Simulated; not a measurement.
# NiHf, a composed functional: a self-consistent calculation at fixed positions

Program: an electronic-structure code (development build), plane waves with its own PAW datasets. The cell is a known structure type with other elements put in, at an estimated volume. It was generated, and needn't be a real material.

## Input

Lengths are in Å, energies in eV and positions fractional. Keys for the starting density, mixing and convergence are left out.

```yaml
crystal:
  lattice:
    - [3.128254, 0.0, 0.0]
    - [0.0, 3.128254, 0.0]
    - [0.0, 0.0, 3.128254]
  atoms:
    - { symbol: Ni, position: [0.5, 0.5, 0.5], spin: 2.0 }
    - { symbol: Hf, position: [0.0, 0.0, 0.0] }
kpoints:
  mp_grid: { grid: [6, 6, 6], shift: [0, 0, 0] }
magnetization:
  spin_polarized: true
scf:
  occupations: { method: fermi_dirac }
hamiltonian:
  pseudopotentials: { kind: paw }
  xc:
    exchange: pbe
    correlation: pbe
    exx: { coeff: 0.413, omega: 0.139 }
basis:
  ecutwfc: 420
```

## Result

- Free energy: -21559.4819 eV per cell, -10779.7410 eV per atom (its zero depends on the PAW datasets)
- Energy extrapolated to zero smearing: -21559.4770 eV per cell
- Valence electrons: 44
- k-points at the start of the run: 20
- Spin: collinear
- Total spin moment of the cell: about 2.0 μB

Electrons near each atom are the smooth valence density's integral over a sphere (radii in Å: Ni 1.38, Hf 1.40). The spheres may overlap, only waves up to 11 Å⁻¹ are summed, and the values aren't ionic charges. The spin moments are the program's own, from other spheres that don't overlap.

| Atom | Electrons | Spin moment, μB |
|---|---|---|
| Ni 1 | 17.81 | 1.52 |
| Hf 2 | 24.04 | 0.32 |

Long-wave Fourier components of the smooth valence density, as the integral over the cell of the density times exp(-iG·r), in electrons:

| h k l | d, Å | Re | Im |
|---|---|---|---|
| 0 0 1 | 3.128 | 4.01 | 0.00 |
| 0 1 0 | 3.128 | 4.01 | 0.00 |
| 1 0 0 | 3.128 | 4.01 | 0.00 |
| 0 1 1 | 2.212 | 24.7 | 0.00 |
| 0 1 -1 | 2.212 | 24.7 | 0.00 |
| 1 0 1 | 2.212 | 24.7 | 0.00 |
| 1 0 -1 | 2.212 | 24.7 | 0.00 |
| 1 1 0 | 2.212 | 24.7 | 0.00 |
| 1 -1 0 | 2.212 | 24.7 | 0.00 |
| 1 1 1 | 1.806 | 1.22 | 0.00 |
| 1 1 -1 | 1.806 | 1.22 | 0.00 |
| 1 -1 1 | 1.806 | 1.22 | 0.00 |
| 1 -1 -1 | 1.806 | 1.22 | 0.00 |
| 0 0 2 | 1.564 | 16.7 | 0.00 |

This state isn't known to be the ground state.
